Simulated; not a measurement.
# YNaSe2, a composed functional: a self-consistent calculation at fixed positions

Program: an electronic-structure code (development build), plane waves with its own PAW datasets. The cell is a known structure type with other elements put in, at an estimated volume. It was generated, and needn't be a real material.

## Input

Lengths are in Å, energies in eV and positions fractional. Keys for the starting density, mixing and convergence are left out.

```yaml
crystal:
  lattice:
    - [4.107906, 0.0, 0.0]
    - [-2.053953, 3.557554, 0.0]
    - [-2.053953, 1.185851, 6.86898]
  atoms:
    - { symbol: "Y", position: [0.5, 0.5, 0.5] }
    - { symbol: Na, position: [0.0, 0.0, 0.0] }
    - { symbol: Se, position: [0.2426, 0.7574, 0.7278] }
    - { symbol: Se, position: [0.7574, 0.2426, 0.2722] }
kpoints:
  mp_grid: { grid: [3, 3, 2], shift: [0, 0, 0] }
magnetization:
  spin_polarized: false
scf:
  occupations: { method: fermi_dirac, width: 0.0353 }
hamiltonian:
  pseudopotentials: { kind: paw }
  xc:
    exchange: pbe
    correlation: pbe
    exx: { coeff: 0.436, omega: 0.208 }
basis:
  ecutwfc: 420
```

## Result

The hybrid ran on the mesh above. Its free energy and density were then corrected to a 5×5×3 mesh, by adding the change that a PBE run showed between the two meshes.

- Free energy: -16291.0722 eV per cell, -4072.7681 eV per atom (its zero depends on the PAW datasets)
- Valence electrons: 52
- k-points at the start of the run: 8
- Spin: not polarised

Electrons near each atom are the smooth valence density's integral over a sphere (radii in Å: Y 1.40, Na 1.40, Se 1.40). The spheres may overlap, only waves up to 11 Å⁻¹ are summed, and the values aren't ionic charges.

| Atom | Electrons |
|---|---|
| Y 1 | 8.74 |
| Na 2 | 8.24 |
| Se 3 | 15.19 |
| Se 4 | 15.19 |

Long-wave Fourier components of the smooth valence density, as its integral over the cell times exp(-iG·r), in electrons:

| h k l | d, Å | Re | Im |
|---|---|---|---|
| 0 0 1 | 6.869 | -4.98 | 0.00 |
| 1 0 0 | 3.506 | 2.13 | 0.00 |
| 1 -1 -1 | 3.506 | 2.13 | 0.00 |
| 0 1 0 | 3.506 | 2.13 | 0.00 |
| 0 0 2 | 3.434 | -9.89 | 0.00 |
| 1 0 -1 | 3.363 | -10.7 | 0.00 |
| 1 -1 0 | 3.363 | -10.7 | 0.00 |
| 0 1 1 | 3.363 | -10.7 | 0.00 |
| 0 1 -1 | 2.927 | 32.8 | 0.00 |
| 1 0 1 | 2.927 | 32.8 | 0.00 |
| 1 -1 -2 | 2.927 | 32.8 | 0.00 |
| 0 1 2 | 2.693 | 6.51 | 0.00 |
| 1 0 -2 | 2.693 | 6.51 | 0.00 |
| 1 -1 1 | 2.693 | 6.51 | 0.00 |

This state isn't known to be the ground state.
